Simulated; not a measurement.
# Cs2Br6Lu2, PBE: a self-consistent calculation at fixed positions

Program: an electronic-structure code (development build), plane waves with its own PAW datasets. The cell is a known structure type with other elements put in, at an estimated volume. It was generated, and needn't be a real material.

## Input

Lengths are in Å, energies in eV and positions fractional. Keys for the starting density, mixing and convergence are left out.

```yaml
crystal:
  lattice:
    - [3.842979, 6.656235, 0.0]
    - [-3.842979, 6.656235, 0.0]
    - [0.0, 0.0, 6.40875]
  atoms:
    - { symbol: Cs, position: [0.3333, 0.3334, 0.25] }
    - { symbol: Cs, position: [0.6666, 0.6667, 0.75] }
    - { symbol: Br, position: [0.169, 0.662, 0.75] }
    - { symbol: Br, position: [0.338, 0.831, 0.25] }
    - { symbol: Br, position: [0.169, 0.169, 0.75] }
    - { symbol: Br, position: [0.831, 0.338, 0.25] }
    - { symbol: Br, position: [0.662, 0.169, 0.75] }
    - { symbol: Br, position: [0.831, 0.831, 0.25] }
    - { symbol: Lu, position: [0.0, 0.0, 0.0] }
    - { symbol: Lu, position: [0.0, 0.0, 0.5] }
kpoints:
  mp_grid: { grid: [3, 3, 3], shift: [0.0, 0.0, 0.5] }
magnetization:
  spin_polarized: false
scf:
  occupations: { method: fermi_dirac }
  lower_state_search: "off"
hamiltonian:
  pseudopotentials: { kind: paw }
  xc: pbe
basis:
  ecutwfc: 420
```

## Result

- Free energy: -57521.4764 eV per cell, -5752.1476 eV per atom (its zero depends on the PAW datasets)
- Energy extrapolated to zero smearing: -57521.4234 eV per cell
- Valence electrons: 110
- k-points at the start of the run: 8
- Spin: not polarised

Electrons near each atom are the smooth valence density's integral over a sphere (radii in Å: Cs 1.40, Br 1.40, Lu 1.40). The spheres may overlap, only waves up to 11 Å⁻¹ are summed, and the values aren't ionic charges.

| Atom | Electrons |
|---|---|
| Cs 1 | 6.68 |
| Cs 2 | 6.68 |
| Br 3 | 6.16 |
| Br 4 | 6.16 |
| Br 5 | 6.16 |
| Br 6 | 6.16 |
| Br 7 | 6.16 |
| Br 8 | 6.16 |
| Lu 9 | 23.06 |
| Lu 10 | 23.06 |

Long-wave Fourier components of the smooth valence density, as its integral over the cell times exp(-iG·r), in electrons:

| h k l | d, Å | Re | Im |
|---|---|---|---|
| 1 1 0 | 6.656 | 43.9 | 0.00 |
| 0 1 0 | 6.656 | 43.9 | 0.00 |
| 1 0 0 | 6.656 | 43.9 | 0.00 |
| 1 1 1 | 4.617 | 0.62 | 0.00 |
| 1 1 -1 | 4.617 | -0.62 | 0.00 |
| 0 1 1 | 4.617 | -0.62 | 0.00 |
| 0 1 -1 | 4.617 | 0.62 | 0.00 |
| 1 0 1 | 4.617 | -0.62 | 0.00 |
| 1 0 -1 | 4.617 | 0.62 | 0.00 |
| 1 2 0 | 3.843 | 39.6 | 0.00 |
| 2 1 0 | 3.843 | 39.6 | 0.00 |
| 1 -1 0 | 3.843 | 39.6 | 0.01 |
| 2 2 0 | 3.328 | 22.7 | 0.00 |
| 0 2 0 | 3.328 | 22.7 | 0.00 |

This state isn't known to be the ground state.
